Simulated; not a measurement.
# Nb4Nd4Ga4, PBE: a self-consistent calculation at fixed positions

Program: an electronic-structure code (development build), plane waves with its own PAW datasets. The cell is a known structure type with other elements put in, at an estimated volume. It was generated, and needn't be a real material.

## Input

Lengths are in Å, energies in eV and positions fractional. Keys for the starting density, mixing and convergence are left out.

```yaml
crystal:
  lattice:
    - [7.174331, 0.0, 0.0]
    - [0.0, 4.325961, 0.0]
    - [0.0, 0.0, 8.237232]
  atoms:
    - { symbol: Nb, position: [0.9746, 0.25, 0.6787] }
    - { symbol: Nb, position: [0.5254, 0.75, 0.1787] }
    - { symbol: Nb, position: [0.4746, 0.25, 0.8213] }
    - { symbol: Nb, position: [0.0254, 0.75, 0.3213] }
    - { symbol: Nd, position: [0.355, 0.25, 0.4382] }
    - { symbol: Nd, position: [0.145, 0.75, 0.9382] }
    - { symbol: Nd, position: [0.855, 0.25, 0.0618] }
    - { symbol: Nd, position: [0.645, 0.75, 0.5618] }
    - { symbol: Ga, position: [0.7389, 0.25, 0.3753] }
    - { symbol: Ga, position: [0.7611, 0.75, 0.8753] }
    - { symbol: Ga, position: [0.2389, 0.25, 0.1247] }
    - { symbol: Ga, position: [0.2611, 0.75, 0.6247] }
kpoints:
  mp_grid: { grid: [3, 4, 3], shift: [0.5, 0.5, 0.5] }
magnetization:
  spin_polarized: false
scf:
  occupations: { method: gaussian, width: 0.0134 }
  lower_state_search: "off"
hamiltonian:
  pseudopotentials: { kind: paw }
  xc: pbe
basis:
  ecutwfc: 420
```

## Result

- Free energy: -62655.5536 eV per cell, -5221.2961 eV per atom (its zero depends on the PAW datasets)
- Energy extrapolated to zero smearing: -62655.5506 eV per cell
- Valence electrons: 160
- k-points at the start of the run: 8
- Spin: not polarised

Electrons near each atom are the smooth valence density's integral over a sphere (radii in Å: Nb 1.40, Nd 1.40, Ga 1.40). The spheres may overlap, only waves up to 11 Å⁻¹ are summed, and the values aren't ionic charges.

| Atom | Electrons |
|---|---|
| Nb 1 | 11.07 |
| Nb 2 | 11.07 |
| Nb 3 | 11.07 |
| Nb 4 | 11.07 |
| Nd 5 | 11.82 |
| Nd 6 | 11.82 |
| Nd 7 | 11.82 |
| Nd 8 | 11.82 |
| Ga 9 | 12.35 |
| Ga 10 | 12.35 |
| Ga 11 | 12.35 |
| Ga 12 | 12.35 |

Long-wave Fourier components of the smooth valence density, as its integral over the cell times exp(-iG·r), in electrons:

| h k l | d, Å | Re | Im |
|---|---|---|---|
| 1 0 1 | 5.410 | 8.97 | 0.00 |
| 1 0 -1 | 5.410 | 8.97 | 0.00 |
| 0 0 2 | 4.119 | 3.67 | 0.00 |
| 0 1 1 | 3.830 | -11.2 | 0.00 |
| 0 1 -1 | 3.830 | 11.2 | 0.00 |
| 2 0 0 | 3.587 | -16.8 | 0.00 |
| 1 0 2 | 3.572 | -18.0 | 0.00 |
| 1 0 -2 | 3.572 | 18.0 | 0.00 |
| 1 1 1 | 3.379 | -7.55 | 0.00 |
| 1 1 -1 | 3.379 | -7.55 | 0.00 |
| 1 -1 1 | 3.379 | 7.55 | 0.00 |
| 1 -1 -1 | 3.379 | 7.55 | 0.00 |
| 2 0 1 | 3.289 | -1.39 | 0.00 |
| 2 0 -1 | 3.289 | 1.39 | 0.00 |

This state isn't known to be the ground state.
